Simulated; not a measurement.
# Ge4Te4, revPBE: a self-consistent calculation at fixed positions

Program: an electronic-structure code (development build), plane waves with its own PAW datasets. The cell is strained, with displaced atoms. It was generated, and needn't be a real material.

## Input

Lengths are in Å, energies in eV and positions fractional. Keys for the starting density, mixing and convergence are left out.

```yaml
crystal:
  lattice:
    - [7.398832, -0.064607, -0.025829]
    - [-0.034411, 3.946875, -0.025637]
    - [-0.019972, -0.037219, 5.738174]
  atoms:
    - { symbol: Ge, position: [0.087761, 0.250871, 0.841134] }
    - { symbol: Ge, position: [0.406592, 0.713852, 0.367247] }
    - { symbol: Ge, position: [0.584043, 0.232522, 0.637404] }
    - { symbol: Ge, position: [0.89687, 0.659507, 0.140613] }
    - { symbol: Te, position: [0.16253, 0.231626, 0.442844] }
    - { symbol: Te, position: [0.33761, 0.721541, 0.906897] }
    - { symbol: Te, position: [0.689358, 0.199552, 0.086081] }
    - { symbol: Te, position: [0.847072, 0.825322, 0.637033] }
kpoints:
  mp_grid: { grid: [3, 5, 3], shift: [0.5, 0.0, 0.0] }
magnetization:
  spin_polarized: false
scf:
  occupations: { method: fermi_dirac, width: 0.0719 }
  lower_state_search: "off"
hamiltonian:
  pseudopotentials: { kind: paw }
  xc: revpbe
basis:
  ecutwfc: 420
```

## Result

- Free energy: -45136.9310 eV per cell, -5642.1164 eV per atom (its zero depends on the PAW datasets)
- Energy extrapolated to zero smearing: -45136.9215 eV per cell
- Valence electrons: 120
- k-points at the start of the run: 23
- Spin: not polarised

Electrons near each atom are the smooth valence density's integral over a sphere (radii in Å: Ge 1.40, Te 1.40). The spheres may overlap, only waves up to 11 Å⁻¹ are summed, and the values aren't ionic charges.

| Atom | Electrons |
|---|---|
| Ge 1 | 13.21 |
| Ge 2 | 12.87 |
| Ge 3 | 12.87 |
| Ge 4 | 13.04 |
| Te 5 | 14.32 |
| Te 6 | 14.24 |
| Te 7 | 14.35 |
| Te 8 | 14.30 |

Long-wave Fourier components of the smooth valence density, as the integral over the cell of the density times exp(-iG·r), in electrons:

| h k l | d, Å | Re | Im |
|---|---|---|---|
| 1 0 0 | 7.398 | 2.29 | 1.00 |
| 0 0 1 | 5.738 | -0.37 | 7.05 |
| 1 0 -1 | 4.550 | 2.65 | 3.39 |
| 1 0 1 | 4.518 | 5.99 | 8.48 |
| 0 1 0 | 3.946 | 0.79 | -2.72 |
| 2 0 0 | 3.699 | -4.45 | 4.01 |
| 1 -1 0 | 3.507 | -1.99 | 9.27 |
| 1 1 0 | 3.457 | 1.17 | 2.86 |
| 0 1 -1 | 3.271 | -14.8 | -3.74 |
| 0 1 1 | 3.232 | 3.78 | 10.4 |
| 2 0 -1 | 3.119 | -14.7 | 1.63 |
| 2 0 1 | 3.099 | 4.81 | 6.98 |
| 1 -1 1 | 3.004 | -22.0 | 5.99 |
| 1 -1 -1 | 2.982 | -15.4 | -7.64 |

This state isn't known to be the ground state.
